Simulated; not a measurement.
# Sc4Pt8, r2SCAN: a self-consistent calculation at fixed positions

Program: an electronic-structure code (development build), plane waves with its own PAW datasets. The cell is a known structure type with other elements put in, at an estimated volume. It was generated, and needn't be a real material.

## Input

Lengths are in Å, energies in eV and positions fractional. Keys for the starting density, mixing and convergence are left out.

```yaml
crystal:
  lattice:
    - [5.428285, 0.0, 0.0]
    - [0.0, 5.428285, 0.0]
    - [0.0, 0.0, 5.428285]
  atoms:
    - { symbol: Sc, position: [0.0, 0.0, 0.0] }
    - { symbol: Sc, position: [0.5, 0.5, 0.0] }
    - { symbol: Sc, position: [0.5, 0.0, 0.5] }
    - { symbol: Sc, position: [0.0, 0.5, 0.5] }
    - { symbol: Pt, position: [0.25, 0.25, 0.25] }
    - { symbol: Pt, position: [0.75, 0.25, 0.25] }
    - { symbol: Pt, position: [0.25, 0.75, 0.25] }
    - { symbol: Pt, position: [0.75, 0.75, 0.25] }
    - { symbol: Pt, position: [0.25, 0.25, 0.75] }
    - { symbol: Pt, position: [0.75, 0.25, 0.75] }
    - { symbol: Pt, position: [0.25, 0.75, 0.75] }
    - { symbol: Pt, position: [0.75, 0.75, 0.75] }
kpoints:
  mp_grid: { grid: [4, 4, 4], shift: [0.0, 0.0, 0.0] }
magnetization:
  spin_polarized: false
scf:
  occupations: { method: fermi_dirac }
  lower_state_search: "off"
hamiltonian:
  pseudopotentials: { kind: paw }
  xc: r2scan
basis:
  ecutwfc: 500
```

## Result

- Free energy: -108849.5885 eV per cell, -9070.7990 eV per atom (its zero depends on the PAW datasets)
- Energy extrapolated to zero smearing: -108849.5508 eV per cell
- Valence electrons: 188
- k-points at the start of the run: 10
- Spin: not polarised

Electrons near each atom are the smooth valence density's integral over a sphere (radii in Å: Sc 1.40, Pt 1.40). The spheres may overlap, only waves up to 11 Å⁻¹ are summed, and the values aren't ionic charges.

| Atom | Electrons |
|---|---|
| Sc 1 | 11.60 |
| Sc 2 | 11.60 |
| Sc 3 | 11.60 |
| Sc 4 | 11.60 |
| Pt 5 | 17.77 |
| Pt 6 | 17.77 |
| Pt 7 | 17.77 |
| Pt 8 | 17.77 |
| Pt 9 | 17.77 |
| Pt 10 | 17.77 |
| Pt 11 | 17.77 |
| Pt 12 | 17.77 |

Long-wave Fourier components of the smooth valence density, as its integral over the cell times exp(-iG·r), in electrons:

| h k l | d, Å | Re | Im |
|---|---|---|---|
| 1 1 1 | 3.134 | 26.7 | 0.00 |
| 1 1 -1 | 3.134 | 26.7 | 0.00 |
| 1 -1 1 | 3.134 | 26.7 | 0.00 |
| 1 -1 -1 | 3.134 | 26.7 | 0.00 |
| 0 0 2 | 2.714 | -55.3 | 0.00 |
| 0 2 0 | 2.714 | -55.3 | 0.00 |
| 2 0 0 | 2.714 | -55.3 | 0.00 |
| 0 2 2 | 1.919 | 62.9 | 0.00 |
| 0 2 -2 | 1.919 | 62.9 | 0.00 |
| 2 0 2 | 1.919 | 62.9 | 0.00 |
| 2 0 -2 | 1.919 | 62.9 | 0.00 |
| 2 2 0 | 1.919 | 62.9 | 0.00 |
| 2 -2 0 | 1.919 | 62.9 | 0.00 |

This state isn't known to be the ground state.
